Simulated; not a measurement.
# Cl8COs3, r2SCAN: a self-consistent calculation at fixed positions

Program: an electronic-structure code (development build), plane waves with its own PAW datasets. The cell is a crystal's, with a point defect. It was generated, and needn't be a real material.

## Input

Lengths are in Å, energies in eV and positions fractional. Keys for the starting density, mixing and convergence are left out.

```yaml
crystal:
  lattice:
    - [5.204221, 3.029805, 0.001489]
    - [-1.810575, 3.161154, 0.023309]
    - [-0.034389, 0.064983, 11.097302]
  atoms:
    - { symbol: Cl, position: [0.134099, 0.51338, 0.017026] }
    - { symbol: Cl, position: [0.671966, 0.027858, 0.006615] }
    - { symbol: Cl, position: [0.336484, 0.992101, 0.485236] }
    - { symbol: Cl, position: [0.81254, 0.47865, 0.497851] }
    - { symbol: C, position: [0.159958, 0.470382, 0.383083] }
    - { symbol: Os, position: [0.670807, 0.023637, 0.366683] }
    - { symbol: Os, position: [0.325125, 0.016003, 0.878312] }
    - { symbol: Os, position: [0.817814, 0.526643, 0.881052] }
    - { symbol: Cl, position: [0.996182, 0.015826, 0.246506] }
    - { symbol: Cl, position: [0.48438, 0.546173, 0.252064] }
    - { symbol: Cl, position: [0.985198, 0.974028, 0.752354] }
    - { symbol: Cl, position: [0.474287, 0.49072, 0.748781] }
kpoints:
  mp_grid: { grid: [3, 5, 2], shift: [0.0, 0.5, 0.0] }
magnetization:
  spin_polarized: false
scf:
  occupations: { method: fermi_dirac }
  lower_state_search: "off"
hamiltonian:
  pseudopotentials: { kind: paw }
  xc: r2scan
basis:
  ecutwfc: 500
```

## Result

- Free energy: -43107.5913 eV per cell, -3592.2993 eV per atom (its zero depends on the PAW datasets)
- Energy extrapolated to zero smearing: -43107.5489 eV per cell
- Valence electrons: 108
- k-points at the start of the run: 16
- Spin: not polarised

Electrons near each atom are the smooth valence density's integral over a sphere (radii in Å: Cl 1.28, C 1.06, Os 1.40). The spheres may overlap, only waves up to 11 Å⁻¹ are summed, and the values aren't ionic charges.

| Atom | Electrons |
|---|---|
| Cl 1 | 6.23 |
| Cl 2 | 6.29 |
| Cl 3 | 6.17 |
| Cl 4 | 6.23 |
| C 5 | 2.94 |
| Os 6 | 14.75 |
| Os 7 | 14.57 |
| Os 8 | 14.72 |
| Cl 9 | 6.20 |
| Cl 10 | 6.21 |
| Cl 11 | 6.29 |
| Cl 12 | 6.26 |

Long-wave Fourier components of the smooth valence density, as its integral over the cell times exp(-iG·r), in electrons:

| h k l | d, Å | Re | Im |
|---|---|---|---|
| 0 0 1 | 11.097 | 9.26 | 5.33 |
| 1 0 0 | 6.022 | -4.80 | 9.82 |
| 0 0 2 | 5.548 | 0.22 | 42.6 |
| 1 0 1 | 5.294 | 10.8 | -2.00 |
| 1 0 -1 | 5.292 | -1.37 | -7.95 |
| 1 0 2 | 4.081 | -6.78 | -4.65 |
| 1 0 -2 | 4.080 | 8.78 | 6.36 |
| 0 0 3 | 3.699 | -4.00 | 5.02 |
| 0 1 0 | 3.643 | 8.29 | -0.82 |
| 0 1 1 | 3.474 | -6.49 | -4.24 |
| 0 1 -1 | 3.448 | -3.42 | 7.87 |
| 1 0 3 | 3.152 | -0.36 | 7.55 |
| 1 0 -3 | 3.151 | -3.92 | 4.55 |
| 1 1 0 | 3.127 | -6.82 | -4.93 |

This state isn't known to be the ground state.
